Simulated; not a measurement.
# MnPt3, PBE: a self-consistent calculation at fixed positions

Program: an electronic-structure code (development build), plane waves with its own PAW datasets. The cell matches entry 1523341 of the Crystallography Open Database, at 0.990 times its volume per atom.

## Input

Lengths are in Å, energies in eV and positions fractional. Keys for the starting density, mixing and convergence are left out.

```yaml
crystal:
  lattice:
    - [3.887287, 0.0, 0.0]
    - [0.0, 3.887287, 0.0]
    - [0.0, 0.0, 3.887287]
  atoms:
    - { symbol: Mn, position: [0.0, 0.0, 0.0] }
    - { symbol: Pt, position: [0.0, 0.5, 0.5] }
    - { symbol: Pt, position: [0.5, 0.0, 0.5] }
    - { symbol: Pt, position: [0.5, 0.5, 0.0] }
kpoints:
  mp_grid: { grid: [5, 5, 5], shift: [0.5, 0.5, 0.5] }
magnetization:
  spin_polarized: false
scf:
  occupations: { method: gaussian, width: 0.2865 }
  lower_state_search: "off"
hamiltonian:
  pseudopotentials: { kind: paw }
  xc: pbe
basis:
  ecutwfc: 420
```

## Result

- Free energy: -41467.9529 eV per cell, -10366.9882 eV per atom (its zero depends on the PAW datasets)
- Energy extrapolated to zero smearing: -41467.7961 eV per cell
- Valence electrons: 69
- k-points at the start of the run: 10
- Spin: not polarised

Electrons near each atom are the smooth valence density's integral over a sphere (radii in Å: Mn 1.40, Pt 1.40). The spheres may overlap, only waves up to 11 Å⁻¹ are summed, and the values aren't ionic charges.

| Atom | Electrons |
|---|---|
| Mn 1 | 14.52 |
| Pt 2 | 17.10 |
| Pt 3 | 17.10 |
| Pt 4 | 17.10 |

Long-wave Fourier components of the smooth valence density, as its integral over the cell times exp(-iG·r), in electrons:

| h k l | d, Å | Re | Im |
|---|---|---|---|
| 0 0 1 | 3.887 | -1.27 | 0.00 |
| 0 1 0 | 3.887 | -1.27 | 0.00 |
| 1 0 0 | 3.887 | -1.27 | 0.00 |
| 0 1 1 | 2.749 | -0.13 | 0.00 |
| 0 1 -1 | 2.749 | -0.13 | 0.00 |
| 1 0 1 | 2.749 | -0.13 | 0.00 |
| 1 0 -1 | 2.749 | -0.13 | 0.00 |
| 1 1 0 | 2.749 | -0.13 | 0.00 |
| 1 -1 0 | 2.749 | -0.13 | 0.00 |
| 1 1 1 | 2.244 | 31.2 | 0.00 |
| 1 1 -1 | 2.244 | 31.2 | 0.00 |
| 1 -1 1 | 2.244 | 31.2 | 0.00 |
| 1 -1 -1 | 2.244 | 31.2 | 0.00 |
| 0 0 2 | 1.944 | 25.4 | 0.00 |

This state isn't known to be the ground state.
